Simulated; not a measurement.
# Co7, a composed functional: a self-consistent calculation at fixed positions

Program: an electronic-structure code (development build), plane waves with its own PAW datasets. The cell is a crystal's, with a point defect. It was generated, and needn't be a real material.

## Input

Lengths are in Å, energies in eV and positions fractional. Keys for the starting density, mixing and convergence are left out.

```yaml
crystal:
  lattice:
    - [0.09798, 3.754936, 3.661927]
    - [3.637994, 0.091347, 3.66856]
    - [3.691661, 3.815235, 0.03768]
  atoms:
    - { symbol: Co, position: [0.01376, 0.995166, 0.997373] }
    - { symbol: Co, position: [0.994319, 0.467386, 0.04777] }
    - { symbol: Co, position: [0.504721, 0.001994, 0.992741] }
    - { symbol: Co, position: [0.503344, 0.999815, 0.503463] }
    - { symbol: Co, position: [0.48813, 0.502947, 0.028396] }
    - { symbol: Co, position: [0.978274, 0.984914, 0.491388] }
    - { symbol: Co, position: [0.019086, 0.497316, 0.48164] }
kpoints:
  mp_grid: { grid: [4, 4, 4], shift: [0.0, 0.5, 0.5] }
magnetization:
  spin_polarized: false
scf:
  occupations: { method: fermi_dirac }
  lower_state_search: "off"
hamiltonian:
  pseudopotentials: { kind: paw }
  xc: { exchange: r2scan, correlation: pbe }
basis:
  ecutwfc: 500
```

## Result

- Free energy: -35907.6031 eV per cell, -5129.6576 eV per atom (its zero depends on the PAW datasets)
- Energy extrapolated to zero smearing: -35907.2664 eV per cell
- Valence electrons: 119
- k-points at the start of the run: 32
- Spin: not polarised

Electrons near each atom are the smooth valence density's integral over a sphere (radii in Å: Co 1.39). The spheres may overlap, only waves up to 11 Å⁻¹ are summed, and the values aren't ionic charges.

| Atom | Electrons |
|---|---|
| Co 1 | 16.72 |
| Co 2 | 16.52 |
| Co 3 | 16.53 |
| Co 4 | 16.54 |
| Co 5 | 16.57 |
| Co 6 | 16.51 |
| Co 7 | 16.58 |

Long-wave Fourier components of the smooth valence density, as its integral over the cell times exp(-iG·r), in electrons:

| h k l | d, Å | Re | Im |
|---|---|---|---|
| 1 1 1 | 4.320 | 15.0 | -6.07 |
| 0 0 1 | 4.261 | 13.6 | -8.11 |
| 0 1 0 | 4.181 | 14.6 | -1.28 |
| 1 0 0 | 4.169 | 14.0 | -0.85 |
| 1 0 1 | 3.737 | -14.0 | -6.59 |
| 1 1 0 | 3.646 | -13.6 | 2.17 |
| 0 1 1 | 3.613 | -13.3 | 5.14 |
| 1 1 2 | 2.653 | -12.0 | 2.96 |
| 2 1 1 | 2.620 | -10.7 | -6.26 |
| 0 1 -1 | 2.599 | -9.97 | -9.86 |
| 1 2 1 | 2.582 | -10.6 | -1.84 |
| 1 0 -1 | 2.551 | -11.3 | 2.35 |
| 1 -1 0 | 2.546 | -11.2 | 4.21 |
| 2 1 2 | 2.275 | 10.1 | 8.72 |

This state isn't known to be the ground state.
